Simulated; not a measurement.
# O8Al4Ca2, r2SCAN: a self-consistent calculation at fixed positions

Program: an electronic-structure code (development build), plane waves with its own PAW datasets. The cell is strained, with displaced atoms. It was generated, and needn't be a real material.

## Input

Lengths are in Å, energies in eV and positions fractional. Keys for the starting density, mixing and convergence are left out.

```yaml
crystal:
  lattice:
    - [5.537281, -0.015537, 0.005315]
    - [-0.010522, 3.75294, -0.009221]
    - [-1.37854, -0.013067, 6.803232]
  atoms:
    - { symbol: O, position: [0.659234, 0.246758, 0.06509] }
    - { symbol: O, position: [0.336304, 0.815735, 0.94408] }
    - { symbol: O, position: [0.125602, 0.236109, 0.084344] }
    - { symbol: O, position: [0.832315, 0.72967, 0.934751] }
    - { symbol: Al, position: [0.382026, 0.219212, 0.917444] }
    - { symbol: Al, position: [0.66346, 0.753887, 0.110949] }
    - { symbol: Ca, position: [0.715662, 0.190884, 0.410076] }
    - { symbol: Ca, position: [0.216784, 0.712971, 0.562864] }
    - { symbol: O, position: [0.539234, 0.209972, 0.721453] }
    - { symbol: O, position: [0.478974, 0.774308, 0.313211] }
    - { symbol: O, position: [0.068236, 0.224146, 0.695941] }
    - { symbol: O, position: [0.957696, 0.780882, 0.267158] }
    - { symbol: Al, position: [0.859764, 0.301127, 0.900488] }
    - { symbol: Al, position: [0.142495, 0.771258, 0.121062] }
kpoints:
  mp_grid: { grid: [4, 5, 3], shift: [0.5, 0.0, 0.0] }
magnetization:
  spin_polarized: false
scf:
  occupations: { method: fermi_dirac, width: 0.029 }
  lower_state_search: "off"
hamiltonian:
  pseudopotentials: { kind: paw }
  xc: r2scan
basis:
  ecutwfc: 500
```

## Result

- Free energy: -10372.8193 eV per cell, -740.9157 eV per atom (its zero depends on the PAW datasets)
- Energy extrapolated to zero smearing: -10372.8193 eV per cell
- Valence electrons: 80
- k-points at the start of the run: 30
- Spin: not polarised

Electrons near each atom are the smooth valence density's integral over a sphere (radii in Å: O 0.95, Al 1.40, Ca 1.40). The spheres may overlap, only waves up to 11 Å⁻¹ are summed, and the values aren't ionic charges.

| Atom | Electrons |
|---|---|
| O 1 | 6.13 |
| O 2 | 6.08 |
| O 3 | 6.01 |
| O 4 | 6.11 |
| Al 5 | 5.63 |
| Al 6 | 4.99 |
| Ca 7 | 8.74 |
| Ca 8 | 8.58 |
| O 9 | 5.83 |
| O 10 | 5.83 |
| O 11 | 5.77 |
| O 12 | 6.04 |
| Al 13 | 4.93 |
| Al 14 | 5.25 |

Long-wave Fourier components of the smooth valence density, as its integral over the cell times exp(-iG·r), in electrons:

| h k l | d, Å | Re | Im |
|---|---|---|---|
| 0 0 1 | 6.804 | 6.56 | -2.54 |
| 1 0 0 | 5.428 | 0.26 | 0.89 |
| 1 0 -1 | 4.723 | -6.63 | 2.47 |
| 1 0 1 | 3.885 | 8.26 | 1.84 |
| 0 1 0 | 3.753 | 6.85 | -0.03 |
| 0 0 2 | 3.402 | 3.74 | -0.35 |
| 0 1 -1 | 3.293 | -6.47 | 0.73 |
| 0 1 1 | 3.279 | 7.08 | -2.02 |
| 1 0 -2 | 3.179 | 10.1 | 5.36 |
| 1 -1 0 | 3.096 | -11.9 | -1.06 |
| 1 1 0 | 3.078 | 7.34 | 2.67 |
| 1 -1 -1 | 2.941 | 5.88 | -4.37 |
| 1 1 -1 | 2.935 | -9.50 | -3.44 |
| 2 0 0 | 2.714 | -1.08 | -6.94 |

This state isn't known to be the ground state.
